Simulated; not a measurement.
# DyPd3Si, r2SCAN0: a self-consistent calculation at fixed positions

Program: an electronic-structure code (development build), plane waves with its own PAW datasets. The cell is a known structure type with other elements put in, at an estimated volume. It was generated, and needn't be a real material.

## Input

Lengths are in Å, energies in eV and positions fractional. Keys for the starting density, mixing and convergence are left out.

```yaml
crystal:
  lattice:
    - [4.248789, 0.0, 0.0]
    - [0.0, 4.248789, 0.0]
    - [0.0, 0.0, 4.248789]
  atoms:
    - { symbol: Dy, position: [0.0, 0.0, 0.0] }
    - { symbol: Pd, position: [0.0, 0.5, 0.5] }
    - { symbol: Pd, position: [0.5, 0.0, 0.5] }
    - { symbol: Pd, position: [0.5, 0.5, 0.0] }
    - { symbol: Si, position: [0.5, 0.5, 0.5] }
kpoints:
  mp_grid: { grid: [3, 3, 3], shift: [0, 0, 0] }
magnetization:
  spin_polarized: false
scf:
  occupations: { method: fermi_dirac, width: 0.0104 }
hamiltonian:
  pseudopotentials: { kind: paw }
  xc: r2scan0
basis:
  ecutwfc: 500
```

## Result

The hybrid ran on the mesh above. Its free energy and density were then corrected to a 4×4×4 mesh, by adding the change that an r2SCAN run showed between the two meshes.

- Free energy: -32202.3058 eV per cell, -6440.4612 eV per atom (its zero depends on the PAW datasets)
- Valence electrons: 78
- Spin: not polarised

Electrons near each atom are the smooth valence density's integral over a sphere (radii in Å: Dy 1.40, Pd 1.40, Si 1.40). The spheres may overlap, only waves up to 11 Å⁻¹ are summed, and the values aren't ionic charges.

| Atom | Electrons |
|---|---|
| Dy 1 | 17.94 |
| Pd 2 | 17.90 |
| Pd 3 | 17.90 |
| Pd 4 | 17.91 |
| Si 5 | 5.83 |

Long-wave Fourier components of the smooth valence density, as its integral over the cell times exp(-iG·r), in electrons:

| h k l | d, Å | Re | Im |
|---|---|---|---|
| 0 0 1 | 4.249 | -1.09 | 0.00 |
| 0 1 0 | 4.249 | -1.08 | 0.00 |
| 1 0 0 | 4.249 | -1.08 | 0.00 |
| 0 1 1 | 3.004 | 2.04 | 0.00 |
| 0 1 -1 | 3.004 | 2.04 | 0.00 |
| 1 0 1 | 3.004 | 2.04 | 0.00 |
| 1 0 -1 | 3.004 | 2.04 | 0.00 |
| 1 1 0 | 3.004 | 2.05 | 0.00 |
| 1 -1 0 | 3.004 | 2.05 | 0.00 |
| 1 1 1 | 2.453 | 39.3 | 0.00 |
| 1 1 -1 | 2.453 | 39.3 | 0.00 |
| 1 -1 1 | 2.453 | 39.4 | 0.00 |
| 1 -1 -1 | 2.453 | 39.4 | 0.00 |
| 0 0 2 | 2.124 | 33.7 | 0.00 |

This state isn't known to be the ground state.
